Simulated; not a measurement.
# F5Be2RbNa, PBEsol: a self-consistent calculation at fixed positions

Program: an electronic-structure code (development build), plane waves with its own PAW datasets. The cell is a crystal's, with a point defect. It was generated, and needn't be a real material.

## Input

Lengths are in Å, energies in eV and positions fractional. Keys for the starting density, mixing and convergence are left out.

```yaml
crystal:
  lattice:
    - [4.393465, 2.530845, 0.060547]
    - [4.413731, -2.496146, 0.044262]
    - [0.037365, -0.058299, -6.531507]
  atoms:
    - { symbol: F, position: [0.346585, 0.291824, 0.211263] }
    - { symbol: F, position: [0.610631, 0.924735, 0.479444] }
    - { symbol: Be, position: [0.703359, 0.603539, 0.559871] }
    - { symbol: F, position: [0.627841, 0.672129, 0.852078] }
    - { symbol: F, position: [0.063924, 0.297474, 0.526417] }
    - { symbol: Be, position: [0.357561, 0.274589, 0.443664] }
    - { symbol: F, position: [0.482874, 0.495889, 0.527117] }
    - { symbol: Rb, position: [0.043592, 0.995765, 0.97801] }
    - { symbol: Na, position: [0.203973, 0.901683, 0.500815] }
kpoints:
  mp_grid: { grid: [4, 4, 3], shift: [0.0, 0.5, 0.0] }
magnetization:
  spin_polarized: false
scf:
  occupations: { method: fermi_dirac, width: 0.0794 }
  lower_state_search: "off"
hamiltonian:
  pseudopotentials: { kind: paw }
  xc: pbesol
total_charge: -1
basis:
  ecutwfc: 420
```

## Result

- Free energy: -8875.6442 eV per cell, -986.1827 eV per atom (its zero depends on the PAW datasets)
- Energy extrapolated to zero smearing: -8875.6292 eV per cell
- Valence electrons: 58
- k-points at the start of the run: 24
- Spin: not polarised

Electrons near each atom are the smooth valence density's integral over a sphere (radii in Å: F 0.96, Be 1.31, Rb 1.40, Na 1.40). The spheres may overlap, only waves up to 11 Å⁻¹ are summed, and the values aren't ionic charges.

| Atom | Electrons |
|---|---|
| F 1 | 6.75 |
| F 2 | 6.83 |
| Be 3 | 4.63 |
| F 4 | 6.66 |
| F 5 | 6.86 |
| Be 6 | 5.52 |
| F 7 | 6.88 |
| Rb 8 | 7.50 |
| Na 9 | 9.77 |

Long-wave Fourier components of the smooth valence density, as its integral over the cell times exp(-iG·r), in electrons:

| h k l | d, Å | Re | Im |
|---|---|---|---|
| 0 0 1 | 6.531 | -17.6 | 1.29 |
| 1 1 0 | 4.404 | 0.84 | -9.97 |
| 0 1 0 | 4.366 | 4.09 | 0.49 |
| 1 0 0 | 4.365 | -6.11 | -8.43 |
| 1 1 -1 | 3.662 | -8.79 | -0.88 |
| 1 0 -1 | 3.652 | 12.5 | 4.74 |
| 0 1 1 | 3.642 | -8.96 | -1.09 |
| 1 1 1 | 3.641 | 12.0 | 7.46 |
| 0 1 -1 | 3.617 | 9.05 | 3.18 |
| 1 0 1 | 3.607 | -2.53 | 7.17 |
| 0 0 2 | 3.266 | 21.4 | 1.74 |
| 1 0 -2 | 2.632 | 10.8 | -1.44 |
| 1 1 -2 | 2.631 | 3.14 | -7.74 |
| 0 1 2 | 2.624 | -0.20 | 6.85 |

This state isn't known to be the ground state.
